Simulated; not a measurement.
# Rh4Lu2, PBE: a self-consistent calculation at fixed positions

Program: an electronic-structure code (development build), plane waves with its own PAW datasets. The cell matches entry 1523661 of the Crystallography Open Database, at 1.045 times its volume per atom.

## Input

Lengths are in Å, energies in eV and positions fractional. Keys for the starting density, mixing and convergence are left out.

```yaml
crystal:
  lattice:
    - [0.0, 3.73203, 3.73203]
    - [3.73203, 0.0, 3.73203]
    - [3.73203, 3.73203, 0.0]
  atoms:
    - { symbol: Rh, position: [0.625, 0.625, 0.625] }
    - { symbol: Rh, position: [0.125, 0.625, 0.625] }
    - { symbol: Rh, position: [0.625, 0.625, 0.125] }
    - { symbol: Rh, position: [0.625, 0.125, 0.625] }
    - { symbol: Lu, position: [0.0, 0.0, 0.0] }
    - { symbol: Lu, position: [0.25, 0.25, 0.25] }
kpoints:
  mp_grid: { grid: [4, 4, 4], shift: [0.0, 0.0, 0.0] }
magnetization:
  spin_polarized: false
scf:
  occupations: { method: fermi_dirac, width: 0.1186 }
  lower_state_search: "off"
hamiltonian:
  pseudopotentials: { kind: paw }
  xc: pbe
basis:
  ecutwfc: 420
```

## Result

- Free energy: -55080.7674 eV per cell, -9180.1279 eV per atom (its zero depends on the PAW datasets)
- Energy extrapolated to zero smearing: -55080.6508 eV per cell
- Valence electrons: 118
- k-points at the start of the run: 8
- Spin: not polarised

Electrons near each atom are the smooth valence density's integral over a sphere (radii in Å: Rh 1.40, Lu 1.40). The spheres may overlap, only waves up to 11 Å⁻¹ are summed, and the values aren't ionic charges.

| Atom | Electrons |
|---|---|
| Rh 1 | 16.42 |
| Rh 2 | 16.42 |
| Rh 3 | 16.42 |
| Rh 4 | 16.42 |
| Lu 5 | 22.92 |
| Lu 6 | 22.92 |

Long-wave Fourier components of the smooth valence density, as the integral over the cell of the density times exp(-iG·r), in electrons:

| h k l | d, Å | Re | Im |
|---|---|---|---|
| 0 1 0 | 4.309 | 1.30 | -1.30 |
| 1 0 0 | 4.309 | 1.30 | -1.30 |
| 0 0 1 | 4.309 | 1.30 | -1.30 |
| 1 1 1 | 4.309 | 1.30 | 1.30 |
| 0 1 -1 | 2.639 | 31.5 | 0.00 |
| 1 0 -1 | 2.639 | 31.5 | 0.00 |
| 1 2 1 | 2.639 | 31.5 | 0.00 |
| 1 -1 0 | 2.639 | 31.5 | 0.00 |
| 2 1 1 | 2.639 | 31.5 | 0.00 |
| 1 1 2 | 2.639 | 31.5 | 0.00 |
| 2 2 1 | 2.251 | 25.2 | -25.2 |
| 0 2 1 | 2.251 | 25.2 | 25.2 |
| 1 2 0 | 2.251 | 25.2 | 25.2 |
| 1 -1 1 | 2.251 | 25.2 | -25.2 |

This state isn't known to be the ground state.
